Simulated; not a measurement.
# Ge4Tm2, PBE: a self-consistent calculation at fixed positions

Program: an electronic-structure code (development build), plane waves with its own PAW datasets. The cell is a known structure type with other elements put in, at an estimated volume. It was generated, and needn't be a real material.

## Input

Lengths are in Å, energies in eV and positions fractional. Keys for the starting density, mixing and convergence are left out.

```yaml
crystal:
  lattice:
    - [1.9688555, 3.41015737, 0.0]
    - [-1.9688555, 3.41015737, 0.0]
    - [0.0, 0.0, 8.35340679]
  atoms:
    - { symbol: Ge, position: [0.3333, 0.3334, 0.25] }
    - { symbol: Ge, position: [0.3333, 0.3334, 0.75] }
    - { symbol: Ge, position: [0.6666, 0.6667, 0.25] }
    - { symbol: Ge, position: [0.6666, 0.6667, 0.75] }
    - { symbol: Tm, position: [0.0, 0.0, 0.0] }
    - { symbol: Tm, position: [0.0, 0.0, 0.5] }
kpoints:
  mp_grid: { grid: [5, 5, 2], shift: [0.0, 0.0, 0.5] }
magnetization:
  spin_polarized: true
scf:
  occupations: { method: fermi_dirac }
hamiltonian:
  pseudopotentials: { kind: paw }
  xc: pbe
basis:
  ecutwfc: 420
```

## Result

- Free energy: -43004.3560 eV per cell, -7167.3927 eV per atom (its zero depends on the PAW datasets)
- Energy extrapolated to zero smearing: -43004.1439 eV per cell
- Valence electrons: 102
- k-points at the start of the run: 9
- Spin: collinear
- Total spin moment of the cell: about 2.3 μB

Electrons near each atom are the smooth valence density's integral over a sphere (radii in Å: Ge 1.40, Tm 1.40). The spheres may overlap, only waves up to 11 Å⁻¹ are summed, and the values aren't ionic charges. The spin moments are the program's own, from other spheres that don't overlap.

| Atom | Electrons | Spin moment, μB |
|---|---|---|
| Ge 1 | 13.42 | 0.00 |
| Ge 2 | 13.42 | 0.00 |
| Ge 3 | 13.42 | 0.00 |
| Ge 4 | 13.42 | 0.00 |
| Tm 5 | 20.91 | 1.20 |
| Tm 6 | 20.91 | 1.20 |

Long-wave Fourier components of the smooth valence density, as the integral over the cell of the density times exp(-iG·r), in electrons:

| h k l | d, Å | Re | Im |
|---|---|---|---|
| 0 0 2 | 4.177 | -8.32 | 0.00 |
| 0 1 0 | 3.410 | 13.0 | 0.01 |
| 1 0 0 | 3.410 | 13.0 | -0.01 |
| 1 1 0 | 3.410 | 13.0 | 0.00 |
| 0 1 2 | 2.642 | 47.0 | -0.01 |
| 0 1 -2 | 2.642 | 47.0 | -0.01 |
| 1 0 2 | 2.642 | 47.0 | 0.01 |
| 1 0 -2 | 2.642 | 47.0 | 0.01 |
| 1 1 2 | 2.642 | 47.0 | 0.00 |
| 1 1 -2 | 2.642 | 47.0 | 0.00 |
| 0 0 4 | 2.088 | 54.2 | 0.00 |
| 1 -1 0 | 1.969 | 51.7 | 0.02 |
| 1 2 0 | 1.969 | 51.7 | -0.01 |
| 2 1 0 | 1.969 | 51.7 | 0.01 |

This state isn't known to be the ground state. An open f shell has many self-consistent states, and a run often ends in a higher one.
